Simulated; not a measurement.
# DyN, r2SCAN +U with spin-orbit coupling: a self-consistent calculation at fixed positions

Program: an electronic-structure code (development build), plane waves with its own PAW datasets. The cell is a known structure type with other elements put in, at an estimated volume, with no exact symmetry. It was generated, and needn't be a real material.

## Input

Lengths are in Å, energies in eV and positions fractional. Keys for the starting density, mixing and convergence are left out.

```yaml
crystal:
  lattice:
    - [0.0, 2.39215992, 2.39215992]
    - [2.39215992, 0.0, 2.39215992]
    - [2.39215992, 2.39215992, 0.0]
  atoms:
    - { symbol: Dy, position: [0.99383592, 0.981405814, 0.993871083] }
    - { symbol: "N", position: [0.516246352, 0.483435596, 0.508268311] }
kpoints:
  mp_grid: { grid: [6, 6, 6], shift: [0.0, 0.0, 0.0] }
magnetization:
  noncollinear: true
  spin_orbit: true
scf:
  occupations: { method: fermi_dirac }
hamiltonian:
  pseudopotentials: { kind: paw_fr }
  xc: r2scan
  hubbard:
    projectors: all-electron-ortho-atomic
    sites: [{ species: Dy, l: f, u: 5.0, j: 0.53 }]
basis:
  ecutwfc: 500
```

## Result

- Free energy: -10980.5972 eV per cell, -5490.2986 eV per atom (its zero depends on the PAW datasets)
- Energy extrapolated to zero smearing: -10980.5363 eV per cell
- Valence electrons: 25
- k-points at the start of the run: 112
- Spin: spinor wavefunctions, with every site's spin moment under 0.01 μB

Electrons near each atom are the smooth valence density's integral over a sphere (radii in Å: Dy 1.40, N 1.02). The spheres may overlap, only waves up to 11 Å⁻¹ are summed, and the values aren't ionic charges.

| Atom | Electrons |
|---|---|
| Dy 1 | 18.04 |
| N 2 | 4.94 |

Eigenvalues of the Hubbard occupation matrices (spin and orbital together):

- Dy 1 4f: 0.01 0.01 0.02 0.02 0.54 0.54 0.99 0.99 1.00 1.00 1.00 1.00 1.00 1.00

Long-wave Fourier components of the smooth valence density, as its integral over the cell times exp(-iG·r), in electrons:

| h k l | d, Å | Re | Im |
|---|---|---|---|
| 0 0 1 | 2.762 | 8.51 | 0.63 |
| 0 1 0 | 2.762 | 8.46 | 1.04 |
| 1 0 0 | 2.762 | 8.53 | 0.80 |
| 1 1 1 | 2.762 | 8.30 | 2.44 |
| 0 1 1 | 2.392 | 13.1 | 1.74 |
| 1 0 1 | 2.392 | 13.2 | 0.35 |
| 1 1 0 | 2.392 | 13.1 | 1.60 |
| 0 1 -1 | 1.692 | 8.03 | 0.74 |
| 1 0 -1 | 1.692 | 8.07 | -0.07 |
| 1 1 2 | 1.692 | 7.89 | 1.39 |
| 1 -1 0 | 1.692 | 8.02 | -0.81 |
| 1 2 1 | 1.692 | 7.76 | 2.12 |
| 2 1 1 | 1.692 | 7.88 | 1.32 |
| 0 1 2 | 1.442 | 4.03 | 0.97 |

A later search on this cell and these settings reached a state 2854 meV per atom lower, so the state above isn't the ground state. An open f shell has many self-consistent states, and a run often ends in a higher one.
